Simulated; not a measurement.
# Ba2Zn2S2O2Ge2I4, PBEsol: a self-consistent calculation at fixed positions

Program: an electronic-structure code (development build), plane waves with its own PAW datasets. The cell is a stack of two films. It was generated, and needn't be a real material.

## Input

Lengths are in Å, energies in eV and positions fractional. Keys for the starting density, mixing and convergence are left out.

```yaml
crystal:
  lattice:
    - [6.548097, 0.069236, 0.035324]
    - [0.043405, 4.026037, -0.078194]
    - [0.078172, -0.276027, 14.224622]
  atoms:
    - { symbol: Ba, position: [0.937362, 0.742933, 0.300571] }
    - { symbol: Ba, position: [0.434974, 0.744864, 0.119146] }
    - { symbol: Zn, position: [0.933714, 0.24796, 0.131381] }
    - { symbol: Zn, position: [0.436296, 0.244874, 0.287379] }
    - { symbol: S, position: [0.934394, 0.761221, 0.047084] }
    - { symbol: S, position: [0.425685, 0.729221, 0.373787] }
    - { symbol: O, position: [0.182205, 0.25838, 0.20466] }
    - { symbol: O, position: [0.682316, 0.25339, 0.21084] }
    - { symbol: Ge, position: [0.708811, 0.026358, 0.662891] }
    - { symbol: Ge, position: [0.719578, 0.520025, 0.929495] }
    - { symbol: I, position: [0.958823, 0.022778, 0.481659] }
    - { symbol: I, position: [0.972393, 0.527417, 0.753415] }
    - { symbol: I, position: [0.465679, 0.538537, 0.572149] }
    - { symbol: I, position: [0.459428, 0.015176, 0.84418] }
kpoints:
  mp_grid: { grid: [3, 5, 2], shift: [0.5, 0.0, 0.5] }
magnetization:
  spin_polarized: false
scf:
  occupations: { method: fermi_dirac, width: 0.1103 }
  lower_state_search: "off"
hamiltonian:
  pseudopotentials: { kind: paw }
  xc: pbesol
total_charge: -2
basis:
  ecutwfc: 420
```

## Result

- Free energy: -59405.9882 eV per cell, -4243.2849 eV per atom (its zero depends on the PAW datasets)
- Energy extrapolated to zero smearing: -59405.8982 eV per cell
- Valence electrons: 166
- k-points at the start of the run: 15
- Spin: not polarised

Electrons near each atom are the smooth valence density's integral over a sphere (radii in Å: Ba 1.40, Zn 1.40, S 1.32, O 0.95, Ge 1.40, I 1.40). The spheres may overlap, only waves up to 11 Å⁻¹ are summed, and the values aren't ionic charges.

| Atom | Electrons |
|---|---|
| Ba 1 | 7.52 |
| Ba 2 | 7.42 |
| Zn 3 | 11.80 |
| Zn 4 | 11.73 |
| S 5 | 5.45 |
| S 6 | 5.36 |
| O 7 | 5.63 |
| O 8 | 5.64 |
| Ge 9 | 12.63 |
| Ge 10 | 12.80 |
| I 11 | 15.26 |
| I 12 | 15.13 |
| I 13 | 15.13 |
| I 14 | 15.11 |

Long-wave Fourier components of the smooth valence density, as its integral over the cell times exp(-iG·r), in electrons:

| h k l | d, Å | Re | Im |
|---|---|---|---|
| 0 0 1 | 14.216 | -2.74 | 0.50 |
| 0 0 2 | 7.108 | -16.7 | -7.85 |
| 1 0 0 | 6.547 | -5.49 | 24.0 |
| 1 0 1 | 5.973 | -14.1 | -0.36 |
| 1 0 -1 | 5.921 | 14.5 | 12.6 |
| 1 0 2 | 4.843 | 8.02 | -2.82 |
| 1 0 -2 | 4.788 | -3.54 | 13.2 |
| 0 0 3 | 4.739 | -17.2 | 11.5 |
| 0 1 0 | 4.023 | -0.41 | -9.58 |
| 0 1 -1 | 3.911 | 5.77 | 0.30 |
| 1 0 3 | 3.860 | -10.1 | -27.5 |
| 0 1 1 | 3.832 | -25.5 | -6.72 |
| 1 0 -3 | 3.818 | -5.01 | 49.1 |
| 0 1 -2 | 3.561 | 9.06 | 12.9 |

This state isn't known to be the ground state.
